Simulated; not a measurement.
# Sn2Mo6, PBE: a self-consistent calculation at fixed positions

Program: an electronic-structure code (development build), plane waves with its own PAW datasets. The cell is a known structure type with other elements put in, then strained and with its atoms displaced. It was generated, and needn't be a real material.

## Input

Lengths are in Å, energies in eV and positions fractional. Keys for the starting density, mixing and convergence are left out.

```yaml
crystal:
  lattice:
    - [5.277518, 0.028405, 0.010676]
    - [0.028405, 5.46855, 0.046793]
    - [0.010676, 0.046793, 5.042607]
  atoms:
    - { symbol: Sn, position: [0.99455, 0.991296, 0.00171] }
    - { symbol: Sn, position: [0.4981, 0.497792, 0.513077] }
    - { symbol: Mo, position: [0.242224, 0.985271, 0.51377] }
    - { symbol: Mo, position: [0.496694, 0.757513, 0.98603] }
    - { symbol: Mo, position: [0.752337, 0.004039, 0.50661] }
    - { symbol: Mo, position: [0.478197, 0.250398, 0.986685] }
    - { symbol: Mo, position: [0.990343, 0.50349, 0.745353] }
    - { symbol: Mo, position: [0.994484, 0.492603, 0.241095] }
kpoints:
  mp_grid: { grid: [4, 4, 4], shift: [0.5, 0.0, 0.0] }
magnetization:
  spin_polarized: false
scf:
  occupations: { method: fermi_dirac }
  lower_state_search: "off"
hamiltonian:
  pseudopotentials: { kind: paw }
  xc: pbe
basis:
  ecutwfc: 420
```

## Result

- Free energy: -41782.9632 eV per cell, -5222.8704 eV per atom (its zero depends on the PAW datasets)
- Energy extrapolated to zero smearing: -41782.8630 eV per cell
- Valence electrons: 112
- k-points at the start of the run: 32
- Spin: not polarised

Electrons near each atom are the smooth valence density's integral over a sphere (radii in Å: Sn 1.40, Mo 1.40). The spheres may overlap, only waves up to 11 Å⁻¹ are summed, and the values aren't ionic charges.

| Atom | Electrons |
|---|---|
| Sn 1 | 12.54 |
| Sn 2 | 12.52 |
| Mo 3 | 12.59 |
| Mo 4 | 12.55 |
| Mo 5 | 12.59 |
| Mo 6 | 12.54 |
| Mo 7 | 12.67 |
| Mo 8 | 12.64 |

Long-wave Fourier components of the smooth valence density, as its integral over the cell times exp(-iG·r), in electrons:

| h k l | d, Å | Re | Im |
|---|---|---|---|
| 0 1 0 | 5.468 | 0.46 | 0.95 |
| 1 0 0 | 5.277 | 0.80 | -0.44 |
| 0 0 1 | 5.042 | 0.32 | 4.18 |
| 1 1 0 | 3.817 | 0.63 | -0.02 |
| 1 -1 0 | 3.777 | 0.65 | -0.81 |
| 0 1 1 | 3.740 | -0.04 | 0.32 |
| 0 1 -1 | 3.674 | 1.44 | -0.34 |
| 1 0 1 | 3.653 | 0.60 | -3.48 |
| 1 0 -1 | 3.638 | -0.02 | 1.38 |
| 1 1 1 | 3.066 | -2.89 | 0.90 |
| 1 -1 -1 | 3.037 | -0.29 | -0.71 |
| 1 1 -1 | 3.021 | -2.93 | -0.22 |
| 1 -1 1 | 3.010 | 1.81 | 0.51 |
| 0 2 0 | 2.734 | 28.8 | 3.00 |

This state isn't known to be the ground state.
